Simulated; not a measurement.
# AgO2In, B3LYP: a self-consistent calculation at fixed positions

Program: an electronic-structure code (development build), plane waves with its own PAW datasets. The cell matches entry 1509397 of the Crystallography Open Database, at 1.028 times its volume per atom.

## Input

Lengths are in Å, energies in eV and positions fractional. Keys for the starting density, mixing and convergence are left out.

```yaml
crystal:
  lattice:
    - [1.653826, 2.864509, 0.0]
    - [-1.653826, 2.864509, 0.0]
    - [0.0, -1.909673, 6.351878]
  atoms:
    - { symbol: Ag, position: [0.0, 0.0, 0.0] }
    - { symbol: O, position: [0.11, 0.11, 0.33] }
    - { symbol: O, position: [0.89, 0.89, 0.67] }
    - { symbol: In, position: [0.5, 0.5, 0.5] }
kpoints:
  mp_grid: { grid: [4, 4, 2], shift: [0, 0, 0] }
magnetization:
  spin_polarized: false
scf:
  occupations: { method: fermi_dirac }
hamiltonian:
  pseudopotentials: { kind: paw }
  xc: b3lyp
basis:
  ecutwfc: 420
```

## Result

The hybrid ran on the mesh above. Its free energy and density were then corrected to a 6×6×3 mesh, by adding the change that a BLYP run showed between the two meshes.

- Free energy: -14354.1274 eV per cell, -3588.5318 eV per atom (its zero depends on the PAW datasets)
- Valence electrons: 44
- k-points at the start of the run: 14
- Spin: not polarised

Electrons near each atom are the smooth valence density's integral over a sphere (radii in Å: Ag 1.40, O 0.95, In 1.40). The spheres may overlap, only waves up to 11 Å⁻¹ are summed, and the values aren't ionic charges.

| Atom | Electrons |
|---|---|
| Ag 1 | 18.09 |
| O 2 | 5.71 |
| O 3 | 5.71 |
| In 4 | 11.57 |

Long-wave Fourier components of the smooth valence density, as its integral over the cell times exp(-iG·r), in electrons:

| h k l | d, Å | Re | Im |
|---|---|---|---|
| 0 0 1 | 6.352 | 0.52 | 0.00 |
| 0 0 2 | 3.176 | 16.1 | 0.00 |
| 1 0 0 | 2.833 | 11.7 | 0.00 |
| 0 1 0 | 2.833 | 11.7 | 0.00 |
| 1 1 -1 | 2.833 | 11.7 | 0.00 |
| 1 0 -1 | 2.743 | 20.3 | 0.00 |
| 0 1 -1 | 2.743 | 20.3 | 0.00 |
| 1 1 0 | 2.743 | 20.3 | 0.00 |
| 0 1 1 | 2.455 | 9.75 | 0.00 |
| 1 0 1 | 2.455 | 9.75 | 0.00 |
| 1 1 -2 | 2.455 | 9.75 | 0.00 |
| 1 0 -2 | 2.290 | -2.68 | 0.00 |
| 0 1 -2 | 2.290 | -2.68 | 0.00 |
| 1 1 1 | 2.290 | -2.68 | 0.00 |

This state isn't known to be the ground state.
